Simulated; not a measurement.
# Bi2YCl6Be, r2SCAN: a self-consistent calculation at fixed positions

Program: an electronic-structure code (development build), plane waves with its own PAW datasets. The cell is a known structure type with other elements put in, then strained and with its atoms displaced. It was generated, and needn't be a real material.

## Input

Lengths are in Å, energies in eV and positions fractional. Keys for the starting density, mixing and convergence are left out.

```yaml
crystal:
  lattice:
    - [-0.061301, 4.890302, 5.030195]
    - [5.049397, -0.062583, 5.031476]
    - [5.11816, 4.960347, -0.131346]
  atoms:
    - { symbol: Bi, position: [0.289563, 0.164248, 0.268276] }
    - { symbol: Bi, position: [0.75834, 0.69519, 0.753813] }
    - { symbol: "Y", position: [0.003549, 0.054445, 0.979418] }
    - { symbol: Cl, position: [0.740666, 0.228672, 0.26316] }
    - { symbol: Cl, position: [0.242086, 0.770915, 0.224562] }
    - { symbol: Cl, position: [0.291834, 0.774244, 0.70588] }
    - { symbol: Cl, position: [0.752468, 0.252942, 0.744653] }
    - { symbol: Cl, position: [0.240554, 0.270919, 0.72513] }
    - { symbol: Cl, position: [0.764203, 0.768065, 0.218689] }
    - { symbol: Be, position: [0.485398, 0.552987, 0.474367] }
kpoints:
  mp_grid: { grid: [3, 3, 3], shift: [0.0, 0.0, 0.5] }
magnetization:
  spin_polarized: false
scf:
  occupations: { method: fermi_dirac }
  lower_state_search: "off"
hamiltonian:
  pseudopotentials: { kind: paw }
  xc: r2scan
basis:
  ecutwfc: 500
```

## Result

- Free energy: -35283.4744 eV per cell, -3528.3474 eV per atom (its zero depends on the PAW datasets)
- Energy extrapolated to zero smearing: -35283.3149 eV per cell
- Valence electrons: 85
- k-points at the start of the run: 14
- Spin: not polarised

Electrons near each atom are the smooth valence density's integral over a sphere (radii in Å: Bi 1.40, Y 1.40, Cl 1.28, Be 1.31). The spheres may overlap, only waves up to 11 Å⁻¹ are summed, and the values aren't ionic charges.

| Atom | Electrons |
|---|---|
| Bi 1 | 12.63 |
| Bi 2 | 12.64 |
| Y 3 | 9.17 |
| Cl 4 | 6.27 |
| Cl 5 | 6.29 |
| Cl 6 | 6.21 |
| Cl 7 | 6.27 |
| Cl 8 | 6.31 |
| Cl 9 | 6.21 |
| Be 10 | 1.02 |

Long-wave Fourier components of the smooth valence density, as its integral over the cell times exp(-iG·r), in electrons:

| h k l | d, Å | Re | Im |
|---|---|---|---|
| 0 0 1 | 5.939 | 5.17 | 0.86 |
| 0 1 0 | 5.836 | 11.3 | -1.58 |
| 1 0 0 | 5.829 | 4.46 | 0.39 |
| 1 1 1 | 5.738 | 10.7 | -1.69 |
| 0 1 1 | 5.113 | -1.82 | -10.5 |
| 1 1 0 | 5.094 | -3.35 | -10.0 |
| 1 0 1 | 4.955 | -2.69 | 6.45 |
| 1 0 -1 | 3.655 | 17.4 | 0.15 |
| 0 1 -1 | 3.600 | 13.3 | 9.01 |
| 1 2 1 | 3.564 | 11.8 | 8.18 |
| 1 1 2 | 3.560 | 16.1 | 2.03 |
| 1 -1 0 | 3.557 | 12.7 | -6.89 |
| 2 1 1 | 3.506 | 15.5 | -1.88 |
| 1 1 -1 | 3.110 | 1.92 | -1.49 |

This state isn't known to be the ground state.
